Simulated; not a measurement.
# Pb, PBE: a self-consistent calculation at fixed positions

Program: an electronic-structure code (development build), plane waves with its own PAW datasets. The cell is a known structure type with other elements put in, at an estimated volume. It was generated, and needn't be a real material.

## Input

Lengths are in Å, energies in eV and positions fractional. Keys for the starting density, mixing and convergence are left out.

```yaml
crystal:
  lattice:
    - [0.0, 2.406287, 2.406287]
    - [2.406287, 0.0, 2.406287]
    - [2.406287, 2.406287, 0.0]
  atoms:
    - { symbol: Pb, position: [0.0, 0.0, 0.0] }
kpoints:
  mp_grid: { grid: [6, 6, 6], shift: [0.0, 0.0, 0.0] }
magnetization:
  spin_polarized: false
scf:
  occupations: { method: fermi_dirac }
  lower_state_search: "off"
hamiltonian:
  pseudopotentials: { kind: paw }
  xc: pbe
basis:
  ecutwfc: 420
```

## Result

- Free energy: -11906.2286 eV per cell, -11906.2286 eV per atom (its zero depends on the PAW datasets)
- Energy extrapolated to zero smearing: -11906.2104 eV per cell
- Valence electrons: 14
- k-points at the start of the run: 16
- Spin: not polarised

Electrons near each atom are the smooth valence density's integral over a sphere (radii in Å: Pb 1.40). The spheres may overlap, only waves up to 11 Å⁻¹ are summed, and the values aren't ionic charges.

| Atom | Electrons |
|---|---|
| Pb 1 | 12.03 |

Long-wave Fourier components of the smooth valence density, as its integral over the cell times exp(-iG·r), in electrons:

| h k l | d, Å | Re | Im |
|---|---|---|---|
| 1 1 1 | 2.779 | 6.86 | 0.00 |
| 0 0 1 | 2.779 | 6.86 | 0.00 |
| 0 1 0 | 2.779 | 6.86 | 0.00 |
| 1 0 0 | 2.779 | 6.86 | 0.00 |
| 0 1 1 | 2.406 | 5.69 | 0.00 |
| 1 0 1 | 2.406 | 5.69 | 0.00 |
| 1 1 0 | 2.406 | 5.69 | 0.00 |
| 0 1 -1 | 1.702 | 3.09 | 0.00 |
| 1 0 -1 | 1.702 | 3.09 | 0.00 |
| 1 1 2 | 1.702 | 3.09 | 0.00 |
| 1 2 1 | 1.702 | 3.09 | 0.00 |
| 1 -1 0 | 1.702 | 3.09 | 0.00 |
| 2 1 1 | 1.702 | 3.09 | 0.00 |
| 0 1 2 | 1.451 | 2.05 | 0.00 |

This state isn't known to be the ground state.
